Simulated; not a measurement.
# Fe2Ga2, PBE +U with spin-orbit coupling: a self-consistent calculation at fixed positions

Program: an electronic-structure code (development build), plane waves with its own PAW datasets. The cell is a known structure type with other elements put in, at an estimated volume. It was generated, and needn't be a real material.

## Input

Lengths are in Å, energies in eV and positions fractional. Keys for the starting density, mixing and convergence are left out.

```yaml
crystal:
  lattice:
    - [3.44336875, 0.0, 0.0]
    - [0.0, 3.44336875, 0.0]
    - [0.0, 0.0, 5.03908256]
  atoms:
    - { symbol: Fe, position: [0.0, 0.0, 0.0], spin: 4, spin_axis: [0.0, 0.0, 1.0] }
    - { symbol: Fe, position: [0.5, 0.5, 0.0], spin: 4, spin_axis: [0.0, 0.0, 1.0] }
    - { symbol: Ga, position: [0.0, 0.5, 0.26526] }
    - { symbol: Ga, position: [0.5, 0.0, 0.73474] }
kpoints:
  mp_grid: { grid: [5, 5, 4], shift: [0.5, 0.5, 0.0] }
magnetization:
  noncollinear: true
  spin_orbit: true
scf:
  occupations: { method: methfessel_paxton, width: 0.0288 }
hamiltonian:
  pseudopotentials: { kind: paw_fr }
  xc: pbe
  hubbard:
    projectors: all-electron-ortho-atomic
    sites: [{ species: Fe, l: d, u_eff: 4.95 }]
basis:
  ecutwfc: 420
```

## Result

- Free energy: -16516.6696 eV per cell, -4129.1674 eV per atom (its zero depends on the PAW datasets)
- Energy extrapolated to zero smearing: -16516.6696 eV per cell
- Valence electrons: 58
- k-points at the start of the run: 100 (the crystal's symmetry wasn't imposed)
- Spin: spinor wavefunctions
- Total spin moment of the cell: about (0.0, 0.0, 4.4) μB

Electrons near each atom are the smooth valence density's integral over a sphere (radii in Å: Fe 1.40, Ga 1.40). The spheres may overlap, only waves up to 11 Å⁻¹ are summed, and the values aren't ionic charges. The spin moments are the program's own, under a smooth weight round each atom that overlaps its neighbours', so an atom can show some of a neighbour's spin and they needn't add up to the total.

| Atom | Electrons | Spin moment (x, y, z), μB |
|---|---|---|
| Fe 1 | 16.62 | 0.00, -0.01, 2.20 |
| Fe 2 | 16.62 | 0.00, 0.01, 2.20 |
| Ga 3 | 12.67 | 0.00, 0.00, 0.11 |
| Ga 4 | 12.67 | 0.00, 0.00, 0.11 |

Eigenvalues of the Hubbard occupation matrices (spin and orbital together):

- Fe 1 3d: 0.13 0.25 0.27 0.82 0.83 0.90 0.93 0.95 0.95 0.97
- Fe 2 3d: 0.13 0.25 0.27 0.82 0.83 0.90 0.93 0.95 0.95 0.97

Long-wave Fourier components of the smooth valence density, as its integral over the cell times exp(-iG·r), in electrons:

| h k l | d, Å | Re | Im |
|---|---|---|---|
| 0 0 1 | 5.039 | 26.0 | 0.00 |
| 0 1 1 | 2.843 | -0.02 | 17.4 |
| 0 1 -1 | 2.843 | 0.02 | -17.4 |
| 1 0 1 | 2.843 | 0.00 | -17.4 |
| 1 0 -1 | 2.843 | 0.00 | 17.4 |
| 0 0 2 | 2.519 | 4.29 | 0.00 |
| 1 1 0 | 2.435 | 4.11 | 0.00 |
| 1 -1 0 | 2.435 | 4.11 | 0.00 |
| 1 1 1 | 2.192 | 19.7 | -0.01 |
| 1 1 -1 | 2.192 | 19.7 | -0.01 |
| 1 -1 1 | 2.192 | 19.7 | 0.01 |
| 1 -1 -1 | 2.192 | 19.7 | 0.01 |
| 0 1 2 | 2.033 | -0.06 | -2.46 |
| 0 1 -2 | 2.033 | 0.06 | 2.46 |

This state isn't known to be the ground state.
